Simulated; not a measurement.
# Pr2Sb2, PBE: a self-consistent calculation at fixed positions

Program: an electronic-structure code (development build), plane waves with its own PAW datasets. The cell is a known structure type with other elements put in, at an estimated volume. It was generated, and needn't be a real material.

## Input

Lengths are in Å, energies in eV and positions fractional. Keys for the starting density, mixing and convergence are left out.

```yaml
crystal:
  lattice:
    - [6.42835949, 3.21417974, 3.21417974]
    - [3.21417974, 6.42835949, 3.21417974]
    - [3.21417974, 3.21417974, 6.42835949]
  atoms:
    - { symbol: Pr, position: [0.0, 0.0, 0.0], spin: 2.0 }
    - { symbol: Pr, position: [0.5, 0.5, 0.5], spin: -2.0 }
    - { symbol: Sb, position: [0.25, 0.25, 0.25] }
    - { symbol: Sb, position: [0.75, 0.75, 0.75] }
kpoints:
  mp_grid: { grid: [5, 5, 5], shift: [0.0, 0.0, 0.0] }
magnetization:
  spin_polarized: true
scf:
  occupations: { method: gaussian, width: 0.021 }
hamiltonian:
  pseudopotentials: { kind: paw }
  xc: pbe
basis:
  ecutwfc: 420
```

## Result

- Free energy: -26842.4989 eV per cell, -6710.6247 eV per atom (its zero depends on the PAW datasets)
- Energy extrapolated to zero smearing: -26842.4969 eV per cell
- Valence electrons: 56
- k-points at the start of the run: 63 (the crystal's symmetry wasn't imposed)
- Spin: collinear
- Total spin moment of the cell: about 0.0 μB

Electrons near each atom are the smooth valence density's integral over a sphere (radii in Å: Pr 1.40, Sb 1.40). The spheres may overlap, only waves up to 11 Å⁻¹ are summed, and the values aren't ionic charges. The spin moments are the program's own, from other spheres that don't overlap.

| Atom | Electrons | Spin moment, μB |
|---|---|---|
| Pr 1 | 10.39 | 2.16 |
| Pr 2 | 10.39 | -2.16 |
| Sb 3 | 13.25 | 0.00 |
| Sb 4 | 13.25 | 0.00 |

Long-wave Fourier components of the smooth valence density, as its integral over the cell times exp(-iG·r), in electrons:

| h k l | d, Å | Re | Im |
|---|---|---|---|
| 1 0 1 | 3.711 | -6.50 | 0.00 |
| 1 1 0 | 3.711 | -6.50 | 0.00 |
| 0 1 1 | 3.711 | -6.50 | 0.00 |
| 2 2 2 | 3.711 | -6.47 | 0.00 |
| 2 1 1 | 3.214 | 31.1 | 0.00 |
| 1 1 2 | 3.214 | 31.1 | 0.00 |
| 1 2 1 | 3.214 | 31.1 | 0.00 |
| 1 0 -1 | 2.273 | 20.4 | 0.00 |
| 0 1 -1 | 2.273 | 20.4 | 0.00 |
| 1 -1 0 | 2.273 | 20.4 | 0.00 |
| 3 2 3 | 2.273 | 20.4 | 0.00 |
| 3 3 2 | 2.273 | 20.4 | 0.00 |
| 2 3 3 | 2.273 | 20.4 | 0.00 |
| 0 0 2 | 1.938 | -6.57 | 0.00 |

This state isn't known to be the ground state. An open f shell has many self-consistent states, and a run often ends in a higher one.
